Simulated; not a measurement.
# Cl8Pa2, a composed functional: a self-consistent calculation at fixed positions

Program: an electronic-structure code (development build), plane waves with its own PAW datasets. The cell is strained, with displaced atoms. It was generated, and needn't be a real material.

## Input

Lengths are in Å, energies in eV and positions fractional. Keys for the starting density, mixing and convergence are left out.

```yaml
crystal:
  lattice:
    - [-4.321269, 4.123337, 3.894114]
    - [4.208911, -3.893767, 3.511234]
    - [4.424064, 3.996562, -3.637049]
  atoms:
    - { symbol: Cl, position: [0.364686, 0.816208, 0.527666] }
    - { symbol: Cl, position: [0.77158, 0.74842, 0.435316] }
    - { symbol: Cl, position: [0.732525, 0.788371, 0.93199] }
    - { symbol: Cl, position: [0.800898, 0.354865, 0.068757] }
    - { symbol: Cl, position: [0.669425, 0.217456, 0.478064] }
    - { symbol: Cl, position: [0.236078, 0.677263, 0.944831] }
    - { symbol: Cl, position: [0.258852, 0.159411, 0.055003] }
    - { symbol: Cl, position: [0.235665, 0.283595, 0.586612] }
    - { symbol: Pa, position: [0.103217, 0.849029, 0.263011] }
    - { symbol: Pa, position: [0.876677, 0.109701, 0.761029] }
kpoints:
  mp_grid: { grid: [2, 2, 2], shift: [0, 0, 0] }
magnetization:
  spin_polarized: false
scf:
  occupations: { method: fermi_dirac }
hamiltonian:
  pseudopotentials: { kind: paw }
  xc:
    exchange: pbe
    correlation: pbe
    exx: { coeff: 0.346, omega: 0.332 }
total_charge: 2
basis:
  ecutwfc: 420
```

## Result

The hybrid ran on the mesh above. Its free energy and density were then corrected to a 3×3×3 mesh, by adding the change that a PBE run showed between the two meshes.

- Free energy: -35971.5898 eV per cell, -3597.1590 eV per atom (its zero depends on the PAW datasets)
- Valence electrons: 80
- k-points at the start of the run: 8
- Spin: not polarised

Electrons near each atom are the smooth valence density's integral over a sphere (radii in Å: Cl 1.28, Pa 1.40). The spheres may overlap, only waves up to 11 Å⁻¹ are summed, and the values aren't ionic charges.

| Atom | Electrons |
|---|---|
| Cl 1 | 6.40 |
| Cl 2 | 6.21 |
| Cl 3 | 6.23 |
| Cl 4 | 6.18 |
| Cl 5 | 6.22 |
| Cl 6 | 6.10 |
| Cl 7 | 6.20 |
| Cl 8 | 6.12 |
| Pa 9 | 9.38 |
| Pa 10 | 9.30 |

Long-wave Fourier components of the smooth valence density, as its integral over the cell times exp(-iG·r), in electrons:

| h k l | d, Å | Re | Im |
|---|---|---|---|
| 0 0 1 | 5.986 | -0.34 | 0.94 |
| 1 -1 0 | 5.833 | 0.20 | -0.38 |
| 1 0 -1 | 5.701 | 11.6 | 0.82 |
| 1 0 0 | 5.642 | 9.80 | 1.12 |
| 0 1 0 | 5.529 | 12.6 | 2.57 |
| 0 1 -1 | 5.298 | -12.1 | -0.97 |
| 1 -1 -1 | 4.314 | 18.8 | -2.84 |
| 1 -1 1 | 4.053 | -17.3 | 1.69 |
| 1 1 -1 | 3.696 | 1.95 | -1.99 |
| 2 -1 -1 | 3.436 | 0.02 | 0.22 |
| 0 1 1 | 3.418 | 2.35 | 1.26 |
| 1 0 -2 | 3.411 | -2.80 | -0.95 |
| 1 0 1 | 3.373 | 1.98 | -1.82 |
| 2 -1 0 | 3.354 | -0.93 | -0.21 |

This state isn't known to be the ground state.
